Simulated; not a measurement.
# S8RbMo5, r2SCAN: a self-consistent calculation at fixed positions

Program: an electronic-structure code (development build), plane waves with its own PAW datasets. The cell is a known structure type with other elements put in, then strained and with its atoms displaced. It was generated, and needn't be a real material.

## Input

Lengths are in Å, energies in eV and positions fractional. Keys for the starting density, mixing and convergence are left out.

```yaml
crystal:
  lattice:
    - [-0.109753, 3.533417, 0.079727]
    - [8.939349, -2.050231, -0.101827]
    - [2.251859, -0.2633, -8.731247]
  atoms:
    - { symbol: S, position: [0.230074, 0.47734, 0.832358] }
    - { symbol: S, position: [0.795552, 0.532178, 0.157368] }
    - { symbol: Rb, position: [0.445695, 0.988119, 0.511048] }
    - { symbol: S, position: [0.153183, 0.338781, 0.515544] }
    - { symbol: S, position: [0.822846, 0.659654, 0.463079] }
    - { symbol: S, position: [0.103622, 0.177975, 0.175431] }
    - { symbol: S, position: [0.948626, 0.837273, 0.845981] }
    - { symbol: S, position: [0.604381, 0.155275, 0.833905] }
    - { symbol: S, position: [0.385424, 0.855365, 0.148313] }
    - { symbol: Mo, position: [0.31365, 0.58403, 0.337595] }
    - { symbol: Mo, position: [0.702924, 0.408126, 0.670343] }
    - { symbol: Mo, position: [0.362857, 0.677775, 0.988296] }
    - { symbol: Mo, position: [0.68915, 0.317542, 0.019339] }
    - { symbol: Mo, position: [0.968601, 0.015537, 0.980264] }
kpoints:
  mp_grid: { grid: [5, 2, 2], shift: [0.5, 0.5, 0.0] }
magnetization:
  spin_polarized: false
scf:
  occupations: { method: fermi_dirac }
  lower_state_search: "off"
hamiltonian:
  pseudopotentials: { kind: paw }
  xc: r2scan
basis:
  ecutwfc: 500
```

## Result

- Free energy: -35370.6346 eV per cell, -2526.4739 eV per atom (its zero depends on the PAW datasets)
- Energy extrapolated to zero smearing: -35370.4501 eV per cell
- Valence electrons: 127
- k-points at the start of the run: 10
- Spin: not polarised

Electrons near each atom are the smooth valence density's integral over a sphere (radii in Å: S 1.32, Rb 1.40, Mo 1.40). The spheres may overlap, only waves up to 11 Å⁻¹ are summed, and the values aren't ionic charges.

| Atom | Electrons |
|---|---|
| S 1 | 5.61 |
| S 2 | 5.65 |
| Rb 3 | 7.46 |
| S 4 | 5.57 |
| S 5 | 5.72 |
| S 6 | 5.49 |
| S 7 | 5.66 |
| S 8 | 5.79 |
| S 9 | 5.53 |
| Mo 10 | 12.97 |
| Mo 11 | 12.80 |
| Mo 12 | 12.75 |
| Mo 13 | 12.67 |
| Mo 14 | 12.93 |

Long-wave Fourier components of the smooth valence density, as its integral over the cell times exp(-iG·r), in electrons:

| h k l | d, Å | Re | Im |
|---|---|---|---|
| 0 0 1 | 8.709 | 24.0 | 1.26 |
| 0 1 0 | 8.580 | -17.0 | -1.53 |
| 0 1 1 | 7.078 | 22.2 | 1.72 |
| 0 1 -1 | 5.457 | -0.15 | -3.11 |
| 0 1 2 | 4.356 | -2.07 | 2.69 |
| 0 0 2 | 4.354 | 22.5 | 2.20 |
| 0 2 1 | 4.307 | -26.4 | -0.35 |
| 0 2 0 | 4.290 | 8.94 | -0.91 |
| 0 2 2 | 3.539 | 13.1 | 1.55 |
| 0 1 -2 | 3.537 | 22.1 | 0.21 |
| 0 2 -1 | 3.510 | 6.27 | -3.77 |
| 1 -1 0 | 3.488 | -7.55 | 2.49 |
| 1 0 0 | 3.420 | -5.54 | 0.95 |
| 1 -1 -1 | 3.350 | -9.46 | 4.45 |

This state isn't known to be the ground state.
